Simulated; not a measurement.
# Se2F2Sr2, a composed functional: a self-consistent calculation at fixed positions

Program: an electronic-structure code (development build), plane waves with its own PAW datasets. The cell is a known structure type with other elements put in, then strained and with its atoms displaced. It was generated, and needn't be a real material.

## Input

Lengths are in Å, energies in eV and positions fractional. Keys for the starting density, mixing and convergence are left out.

```yaml
crystal:
  lattice:
    - [4.118141, 0.018677, -0.019882]
    - [0.018677, 4.109662, 0.043189]
    - [-0.034908, 0.07583, 7.214608]
  atoms:
    - { symbol: Se, position: [0.297066, 0.355313, 0.62875] }
    - { symbol: Se, position: [0.602523, 0.754439, 0.379538] }
    - { symbol: F, position: [0.832189, 0.128051, 0.959168] }
    - { symbol: F, position: [0.259176, 0.790542, 0.960139] }
    - { symbol: Sr, position: [0.197888, 0.251789, 0.230394] }
    - { symbol: Sr, position: [0.685808, 0.755327, 0.748766] }
kpoints:
  mp_grid: { grid: [5, 5, 3], shift: [0.0, 0.0, 0.0] }
magnetization:
  spin_polarized: false
scf:
  occupations: { method: fermi_dirac }
  lower_state_search: "off"
hamiltonian:
  pseudopotentials: { kind: paw }
  xc: { exchange: rpw86, correlation: lyp }
basis:
  ecutwfc: 420
```

## Result

- Free energy: -19805.4317 eV per cell, -3300.9053 eV per atom (its zero depends on the PAW datasets)
- Energy extrapolated to zero smearing: -19805.4184 eV per cell
- Valence electrons: 66
- k-points at the start of the run: 38
- Spin: not polarised

Electrons near each atom are the smooth valence density's integral over a sphere (radii in Å: Se 1.40, F 0.96, Sr 1.40). The spheres may overlap, only waves up to 11 Å⁻¹ are summed, and the values aren't ionic charges.

| Atom | Electrons |
|---|---|
| Se 1 | 15.10 |
| Se 2 | 15.12 |
| F 3 | 6.70 |
| F 4 | 6.69 |
| Sr 5 | 8.05 |
| Sr 6 | 8.35 |

Long-wave Fourier components of the smooth valence density, as its integral over the cell times exp(-iG·r), in electrons:

| h k l | d, Å | Re | Im |
|---|---|---|---|
| 0 0 1 | 7.213 | -6.86 | 4.10 |
| 1 0 0 | 4.118 | -11.8 | -5.51 |
| 0 1 0 | 4.109 | -1.53 | 4.40 |
| 0 0 2 | 3.607 | -0.32 | 4.41 |
| 0 1 1 | 3.603 | 14.0 | -5.40 |
| 1 0 -1 | 3.591 | 9.22 | 0.49 |
| 1 0 1 | 3.561 | 15.2 | 2.02 |
| 0 1 -1 | 3.538 | 6.59 | 2.46 |
| 1 1 0 | 2.922 | -10.9 | -3.04 |
| 1 -1 0 | 2.895 | 17.4 | 20.0 |
| 0 1 2 | 2.739 | -15.1 | 10.9 |
| 1 0 -2 | 2.726 | 18.7 | 4.56 |
| 1 1 1 | 2.716 | 6.62 | 2.30 |
| 1 -1 -1 | 2.707 | -18.4 | -5.52 |

This state isn't known to be the ground state.
